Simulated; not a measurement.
# Sb2Zn2, PBE: a self-consistent calculation at fixed positions

Program: an electronic-structure code (development build), plane waves with its own PAW datasets. The cell is a known structure type with other elements put in, then strained and with its atoms displaced. It was generated, and needn't be a real material.

## Input

Lengths are in Å, energies in eV and positions fractional. Keys for the starting density, mixing and convergence are left out.

```yaml
crystal:
  lattice:
    - [2.170933, 3.762682, -0.003049]
    - [-2.173461, 3.764142, -0.001166]
    - [-0.003035, -0.003924, 7.001626]
  atoms:
    - { symbol: Sb, position: [0.362888, 0.366657, 0.40728] }
    - { symbol: Sb, position: [0.686709, 0.64864, 0.916346] }
    - { symbol: Zn, position: [0.32307, 0.349854, 0.988153] }
    - { symbol: Zn, position: [0.692971, 0.661009, 0.478191] }
kpoints:
  mp_grid: { grid: [5, 5, 3], shift: [0.5, 0.0, 0.5] }
magnetization:
  spin_polarized: false
scf:
  occupations: { method: gaussian, width: 0.0199 }
  lower_state_search: "off"
hamiltonian:
  pseudopotentials: { kind: paw }
  xc: pbe
basis:
  ecutwfc: 420
```

## Result

- Free energy: -19605.9920 eV per cell, -4901.4980 eV per atom (its zero depends on the PAW datasets)
- Energy extrapolated to zero smearing: -19605.9915 eV per cell
- Valence electrons: 54
- k-points at the start of the run: 38
- Spin: not polarised

Electrons near each atom are the smooth valence density's integral over a sphere (radii in Å: Sb 1.40, Zn 1.40). The spheres may overlap, only waves up to 11 Å⁻¹ are summed, and the values aren't ionic charges.

| Atom | Electrons |
|---|---|
| Sb 1 | 13.16 |
| Sb 2 | 13.15 |
| Zn 3 | 11.38 |
| Zn 4 | 11.36 |

Long-wave Fourier components of the smooth valence density, as its integral over the cell times exp(-iG·r), in electrons:

| h k l | d, Å | Re | Im |
|---|---|---|---|
| 0 0 1 | 7.002 | 0.48 | -1.33 |
| 0 1 0 | 3.764 | -23.7 | 0.97 |
| 1 1 0 | 3.763 | -16.7 | 2.23 |
| 1 0 0 | 3.761 | -18.2 | 2.04 |
| 0 0 2 | 3.501 | 26.7 | 21.7 |
| 1 1 -1 | 3.316 | -9.79 | 1.10 |
| 1 0 -1 | 3.315 | 7.85 | -4.15 |
| 0 1 1 | 3.315 | -6.31 | -1.05 |
| 0 1 -1 | 3.315 | 6.11 | -2.91 |
| 1 1 1 | 3.313 | 5.79 | -1.59 |
| 1 0 1 | 3.312 | -5.50 | -0.74 |
| 1 1 -2 | 2.565 | -9.74 | 6.71 |
| 1 0 -2 | 2.564 | -7.68 | 9.79 |
| 0 1 2 | 2.564 | -13.7 | -9.57 |

This state isn't known to be the ground state.
